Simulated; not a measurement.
# CuHg2Ti, LDA with spin-orbit coupling: a self-consistent calculation at fixed positions

Program: an electronic-structure code (development build), plane waves with its own PAW datasets. The cell is strained, with displaced atoms. It was generated, and needn't be a real material.

## Input

Lengths are in Å, energies in eV and positions fractional. Keys for the starting density, mixing and convergence are left out.

```yaml
crystal:
  lattice:
    - [-0.019521, 3.077893, 3.078117]
    - [3.061744, 0.003469, 3.055127]
    - [3.066809, 3.059968, -0.001597]
  atoms:
    - { symbol: Cu, position: [0.484002, 0.504308, 0.517535] }
    - { symbol: Hg, position: [0.734206, 0.741183, 0.76943] }
    - { symbol: Hg, position: [0.003995, 0.017686, 0.956561] }
    - { symbol: Ti, position: [0.264813, 0.251495, 0.243233] }
kpoints:
  mp_grid: { grid: [5, 5, 5], shift: [0.0, 0.5, 0.0] }
magnetization:
  noncollinear: true
  spin_orbit: true
scf:
  occupations: { method: fermi_dirac, width: 0.0372 }
hamiltonian:
  pseudopotentials: { kind: paw_fr }
  xc: lda
basis:
  ecutwfc: 420
```

## Result

- Free energy: -36128.7241 eV per cell, -9032.1810 eV per atom (its zero depends on the PAW datasets)
- Energy extrapolated to zero smearing: -36128.7203 eV per cell
- Valence electrons: 71
- k-points at the start of the run: 63
- Spin: spinor wavefunctions, with every site's spin moment under 0.01 μB

Electrons near each atom are the smooth valence density's integral over a sphere (radii in Å: Cu 1.40, Hg 1.40, Ti 1.40). The spheres may overlap, only waves up to 11 Å⁻¹ are summed, and the values aren't ionic charges.

| Atom | Electrons |
|---|---|
| Cu 1 | 18.87 |
| Hg 2 | 19.11 |
| Hg 3 | 19.17 |
| Ti 4 | 11.18 |

Long-wave Fourier components of the smooth valence density, as its integral over the cell times exp(-iG·r), in electrons:

| h k l | d, Å | Re | Im |
|---|---|---|---|
| 1 0 0 | 3.568 | -3.60 | 3.91 |
| 0 0 1 | 3.540 | 0.12 | 11.2 |
| 1 1 1 | 3.538 | -0.67 | -3.36 |
| 0 1 0 | 3.532 | -2.46 | 4.69 |
| 0 1 1 | 3.074 | 7.02 | 0.63 |
| 1 1 0 | 3.067 | 7.33 | -1.82 |
| 1 0 1 | 3.067 | 6.92 | 3.66 |
| 1 0 -1 | 2.180 | 34.0 | 1.16 |
| 2 1 1 | 2.176 | 34.7 | 2.08 |
| 1 -1 0 | 2.176 | 34.7 | 2.23 |
| 1 1 2 | 2.166 | 33.8 | 0.82 |
| 1 2 1 | 2.163 | 34.6 | -0.15 |
| 0 1 -1 | 2.161 | 33.8 | -0.99 |
| 1 -1 -1 | 1.861 | -2.04 | -6.15 |

This state isn't known to be the ground state.
